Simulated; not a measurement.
# Cl2Zr2, r2SCAN: a self-consistent calculation at fixed positions

Program: an electronic-structure code (development build), plane waves with its own PAW datasets. The cell is a slab in vacuum. It was generated, and needn't be a real material.

## Input

Lengths are in Å, energies in eV and positions fractional. Keys for the starting density, mixing and convergence are left out.

```yaml
crystal:
  lattice:
    - [9.416329, 0.0, 0.0]
    - [-0.734706, 3.228322, 0.0]
    - [0.0, 0.0, 15.321153]
  atoms:
    - { symbol: Cl, position: [0.065251, 0.750914, 0.161139] }
    - { symbol: Cl, position: [0.877661, 0.743279, 0.033487] }
    - { symbol: Zr, position: [0.364453, 0.396849, 0.110312] }
    - { symbol: Zr, position: [0.595191, 0.990534, 0.068215] }
kpoints:
  mp_grid: { grid: [2, 6, 1], shift: [0.5, 0.5, 0.0] }
magnetization:
  spin_polarized: false
scf:
  occupations: { method: fermi_dirac }
  lower_state_search: "off"
hamiltonian:
  pseudopotentials: { kind: paw }
  xc: r2scan
basis:
  ecutwfc: 500
```

## Result

- Free energy: -10555.1982 eV per cell, -2638.7996 eV per atom (its zero depends on the PAW datasets)
- Energy extrapolated to zero smearing: -10555.1377 eV per cell
- Valence electrons: 38
- k-points at the start of the run: 6
- Spin: not polarised

Electrons near each atom are the smooth valence density's integral over a sphere (radii in Å: Cl 1.28, Zr 1.40). The spheres may overlap, only waves up to 11 Å⁻¹ are summed, and the values aren't ionic charges.

| Atom | Electrons |
|---|---|
| Cl 1 | 6.09 |
| Cl 2 | 6.10 |
| Zr 3 | 9.89 |
| Zr 4 | 9.89 |

Long-wave Fourier components of the smooth valence density, as its integral over the cell times exp(-iG·r), in electrons:

| h k l | d, Å | Re | Im |
|---|---|---|---|
| 0 0 1 | 15.321 | 29.7 | -19.4 |
| 1 0 0 | 9.182 | -5.25 | -0.09 |
| 1 0 1 | 7.876 | -9.46 | 4.38 |
| 1 0 -1 | 7.876 | -1.79 | 0.24 |
| 0 0 2 | 7.661 | 11.8 | -26.5 |
| 1 0 2 | 5.882 | -8.45 | 12.8 |
| 1 0 -2 | 5.882 | -1.50 | 1.24 |
| 0 0 3 | 5.107 | -2.90 | -20.5 |
| 2 0 0 | 4.591 | 6.36 | 2.08 |
| 1 0 3 | 4.463 | -0.06 | 18.5 |
| 1 0 -3 | 4.463 | -1.87 | 0.31 |
| 2 0 1 | 4.398 | 4.16 | -1.33 |
| 2 0 -1 | 4.398 | 4.59 | 6.50 |
| 2 0 2 | 3.938 | 1.35 | -1.62 |

This state isn't known to be the ground state.
